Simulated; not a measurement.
# Se8RbCr5, PBE +U: a self-consistent calculation at fixed positions

Program: an electronic-structure code (development build), plane waves with its own PAW datasets. The cell is disordered. It was generated, and needn't be a real material.

## Input

Lengths are in Å, energies in eV and positions fractional. Keys for the starting density, mixing and convergence are left out.

```yaml
crystal:
  lattice:
    - [6.289552, -0.828386, 0.182425]
    - [-0.294828, 6.580803, 0.619721]
    - [-0.63898, -0.301284, 7.944176]
  atoms:
    - { symbol: Se, position: [0.253343, 0.463261, 0.435102] }
    - { symbol: Se, position: [0.055262, 0.443371, 0.13182] }
    - { symbol: Rb, position: [0.541954, 0.880151, 0.591141] }
    - { symbol: Se, position: [0.402289, 0.295039, 0.947252] }
    - { symbol: Se, position: [0.926001, 0.597818, 0.566519] }
    - { symbol: Se, position: [0.188728, 0.591481, 0.8338] }
    - { symbol: Se, position: [0.705215, 0.697396, 0.957638] }
    - { symbol: Se, position: [0.127031, 0.978655, 0.347709] }
    - { symbol: Se, position: [0.86621, 0.245634, 0.396371] }
    - { symbol: Cr, position: [0.112278, 0.93029, 0.001565] }
    - { symbol: Cr, position: [0.646111, 0.561003, 0.28741] }
    - { symbol: Cr, position: [0.13034, 0.136648, 0.666645] }
    - { symbol: Cr, position: [0.541591, 0.988704, 0.16167] }
    - { symbol: Cr, position: [0.805959, 0.202696, 0.893468] }
kpoints:
  mp_grid: { grid: [3, 3, 3], shift: [0.5, 0.5, 0.5] }
magnetization:
  spin_polarized: false
scf:
  occupations: { method: fermi_dirac }
  lower_state_search: "off"
hamiltonian:
  pseudopotentials: { kind: paw }
  xc: pbe
  hubbard:
    projectors: all-electron-ortho-atomic
    sites: [{ species: Cr, l: d, u_eff: 3.24 }]
basis:
  ecutwfc: 420
```

## Result

- Free energy: -63879.9882 eV per cell, -4562.8563 eV per atom (its zero depends on the PAW datasets)
- Energy extrapolated to zero smearing: -63879.8089 eV per cell
- Valence electrons: 207
- k-points at the start of the run: 14
- Spin: not polarised

Electrons near each atom are the smooth valence density's integral over a sphere (radii in Å: Se 1.40, Rb 1.40, Cr 1.40). The spheres may overlap, only waves up to 11 Å⁻¹ are summed, and the values aren't ionic charges.

| Atom | Electrons |
|---|---|
| Se 1 | 14.98 |
| Se 2 | 14.88 |
| Rb 3 | 7.52 |
| Se 4 | 14.94 |
| Se 5 | 14.88 |
| Se 6 | 14.90 |
| Se 7 | 14.87 |
| Se 8 | 14.90 |
| Se 9 | 15.02 |
| Cr 10 | 12.83 |
| Cr 11 | 12.78 |
| Cr 12 | 12.78 |
| Cr 13 | 12.72 |
| Cr 14 | 12.77 |

Eigenvalues of the Hubbard occupation matrices (for one spin):

- Cr 10 3d: 0.10 0.12 0.42 0.88 0.94
- Cr 11 3d: 0.07 0.21 0.27 0.93 0.96
- Cr 12 3d: 0.07 0.19 0.25 0.94 0.97
- Cr 13 3d: 0.08 0.12 0.31 0.93 0.97
- Cr 14 3d: 0.07 0.08 0.42 0.92 0.96

Long-wave Fourier components of the smooth valence density, as its integral over the cell times exp(-iG·r), in electrons:

| h k l | d, Å | Re | Im |
|---|---|---|---|
| 0 0 1 | 7.956 | 12.3 | -10.7 |
| 0 1 0 | 6.510 | -16.2 | -10.4 |
| 1 0 0 | 6.249 | 31.1 | -10.7 |
| 0 1 1 | 5.173 | 3.43 | 0.79 |
| 1 0 -1 | 5.003 | -25.6 | -1.13 |
| 1 -1 0 | 4.945 | 1.04 | 7.18 |
| 0 1 -1 | 4.914 | 9.28 | 3.89 |
| 1 0 1 | 4.830 | -9.35 | 8.27 |
| 1 -1 -1 | 4.335 | 3.52 | -9.72 |
| 1 1 0 | 4.170 | -13.0 | -10.3 |
| 1 -1 1 | 4.077 | 1.76 | -4.31 |
| 0 0 2 | 3.978 | 25.6 | 27.6 |
| 1 1 1 | 3.707 | -20.1 | 14.1 |
| 1 1 -1 | 3.679 | 13.1 | 16.8 |

A later search on this cell and these settings reached a lower state, so the state above isn't the ground state.
